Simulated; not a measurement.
# Tb2B2Ru6, a composed functional: a self-consistent calculation at fixed positions

Program: an electronic-structure code (development build), plane waves with its own PAW datasets. The cell is disordered. It was generated, and needn't be a real material.

## Input

Lengths are in Å, energies in eV and positions fractional. Keys for the starting density, mixing and convergence are left out.

```yaml
crystal:
  lattice:
    - [6.354084, 0.330816, -0.392127]
    - [-1.284886, 4.698411, -0.520245]
    - [-0.573817, -0.510716, 4.980757]
  atoms:
    - { symbol: Tb, position: [0.115042, 0.204136, 0.233907] }
    - { symbol: Tb, position: [0.349357, 0.444205, 0.827393] }
    - { symbol: B, position: [0.791146, 0.840481, 0.190308] }
    - { symbol: B, position: [0.913448, 0.957553, 0.545695] }
    - { symbol: Ru, position: [0.771729, 0.410616, 0.012948] }
    - { symbol: Ru, position: [0.665368, 0.898964, 0.792191] }
    - { symbol: Ru, position: [0.476102, 0.986278, 0.174795] }
    - { symbol: Ru, position: [0.9393, 0.56026, 0.640788] }
    - { symbol: Ru, position: [0.562897, 0.523388, 0.366559] }
    - { symbol: Ru, position: [0.270703, 0.870671, 0.566752] }
kpoints:
  mp_grid: { grid: [3, 4, 4], shift: [0.5, 0.0, 0.0] }
magnetization:
  spin_polarized: false
scf:
  occupations: { method: fermi_dirac }
  lower_state_search: "off"
hamiltonian:
  pseudopotentials: { kind: paw }
  xc:
    exchange: { pbe: { weight: 1.0, kappa: 0.604, mu: 0.1311 } }
    correlation: lyp
basis:
  ecutwfc: 420
```

## Result

- Free energy: -54793.7283 eV per cell, -5479.3728 eV per atom (its zero depends on the PAW datasets)
- Energy extrapolated to zero smearing: -54793.0098 eV per cell
- Valence electrons: 140
- k-points at the start of the run: 26
- Spin: not polarised

Electrons near each atom are the smooth valence density's integral over a sphere (radii in Å: Tb 1.40, B 1.15, Ru 1.40). The spheres may overlap, only waves up to 11 Å⁻¹ are summed, and the values aren't ionic charges.

| Atom | Electrons |
|---|---|
| Tb 1 | 17.30 |
| Tb 2 | 17.38 |
| B 3 | 3.21 |
| B 4 | 2.99 |
| Ru 5 | 15.52 |
| Ru 6 | 15.70 |
| Ru 7 | 15.35 |
| Ru 8 | 15.40 |
| Ru 9 | 15.57 |
| Ru 10 | 15.36 |

Long-wave Fourier components of the smooth valence density, as its integral over the cell times exp(-iG·r), in electrons:

| h k l | d, Å | Re | Im |
|---|---|---|---|
| 1 0 0 | 6.082 | -15.3 | -0.06 |
| 0 0 1 | 4.839 | 0.85 | 2.43 |
| 0 1 0 | 4.680 | -10.1 | 0.58 |
| 1 0 -1 | 4.280 | -4.60 | 9.50 |
| 1 -1 0 | 4.242 | 2.36 | 0.29 |
| 0 1 -1 | 3.802 | 17.4 | -5.99 |
| 1 0 1 | 3.433 | -10.2 | 13.3 |
| 1 1 0 | 3.337 | -12.2 | -18.5 |
| 1 -1 1 | 3.258 | -4.75 | 1.63 |
| 1 1 -1 | 3.192 | 19.7 | 8.23 |
| 1 -1 -1 | 3.126 | 3.80 | 17.6 |
| 0 1 1 | 3.050 | -18.2 | -26.9 |
| 2 0 0 | 3.041 | -3.12 | 0.87 |
| 2 -1 0 | 2.892 | 2.69 | -14.3 |

This state isn't known to be the ground state.
